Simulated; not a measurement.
# Ge2TbIr2, BLYP: a self-consistent calculation at fixed positions

Program: an electronic-structure code (development build), plane waves with its own PAW datasets. The cell is a known structure type with other elements put in, at an estimated volume. It was generated, and needn't be a real material.

## Input

Lengths are in Å, energies in eV and positions fractional. Keys for the starting density, mixing and convergence are left out.

```yaml
crystal:
  lattice:
    - [0.0, 4.108596, 0.0]
    - [4.108596, 0.0, 0.0]
    - [2.054298, 2.054298, -5.075864]
  atoms:
    - { symbol: Ge, position: [0.375, 0.375, 0.25] }
    - { symbol: Ge, position: [0.625, 0.625, 0.75] }
    - { symbol: Tb, position: [0.0, 0.0, 0.0] }
    - { symbol: Ir, position: [0.75, 0.25, 0.5] }
    - { symbol: Ir, position: [0.25, 0.75, 0.5] }
kpoints:
  mp_grid: { grid: [5, 5, 4], shift: [0.0, 0.0, 0.0] }
magnetization:
  spin_polarized: false
scf:
  occupations: { method: fermi_dirac }
  lower_state_search: "off"
hamiltonian:
  pseudopotentials: { kind: paw }
  xc: blyp
basis:
  ecutwfc: 420
```

## Result

- Free energy: -42495.1805 eV per cell, -8499.0361 eV per atom (its zero depends on the PAW datasets)
- Energy extrapolated to zero smearing: -42494.8631 eV per cell
- Valence electrons: 81
- k-points at the start of the run: 33
- Spin: not polarised

Electrons near each atom are the smooth valence density's integral over a sphere (radii in Å: Ge 1.40, Tb 1.40, Ir 1.40). The spheres may overlap, only waves up to 11 Å⁻¹ are summed, and the values aren't ionic charges.

| Atom | Electrons |
|---|---|
| Ge 1 | 13.67 |
| Ge 2 | 13.67 |
| Tb 3 | 16.96 |
| Ir 4 | 16.31 |
| Ir 5 | 16.31 |

Long-wave Fourier components of the smooth valence density, as the integral over the cell of the density times exp(-iG·r), in electrons:

| h k l | d, Å | Re | Im |
|---|---|---|---|
| 0 0 1 | 5.076 | -12.4 | 0.00 |
| 0 1 0 | 3.808 | -1.78 | 0.00 |
| 0 1 1 | 3.808 | -1.78 | 0.00 |
| 1 0 0 | 3.808 | -1.78 | 0.00 |
| 1 0 1 | 3.808 | -1.78 | 0.00 |
| 1 1 1 | 2.905 | 11.0 | 0.00 |
| 1 -1 0 | 2.905 | 11.0 | 0.00 |
| 0 1 2 | 2.612 | 23.0 | 0.00 |
| 0 1 -1 | 2.612 | 23.0 | 0.00 |
| 1 0 2 | 2.612 | 23.0 | 0.00 |
| 1 0 -1 | 2.612 | 23.0 | 0.00 |
| 0 0 2 | 2.538 | 8.86 | 0.00 |
| 1 1 0 | 2.521 | 26.4 | 0.00 |
| 1 1 2 | 2.521 | 26.4 | 0.00 |

A later search on this cell and these settings reached a state 8.5 meV per atom lower, so the state above isn't the ground state. Spin polarisation was switched off, and a magnetic state may lie much lower.
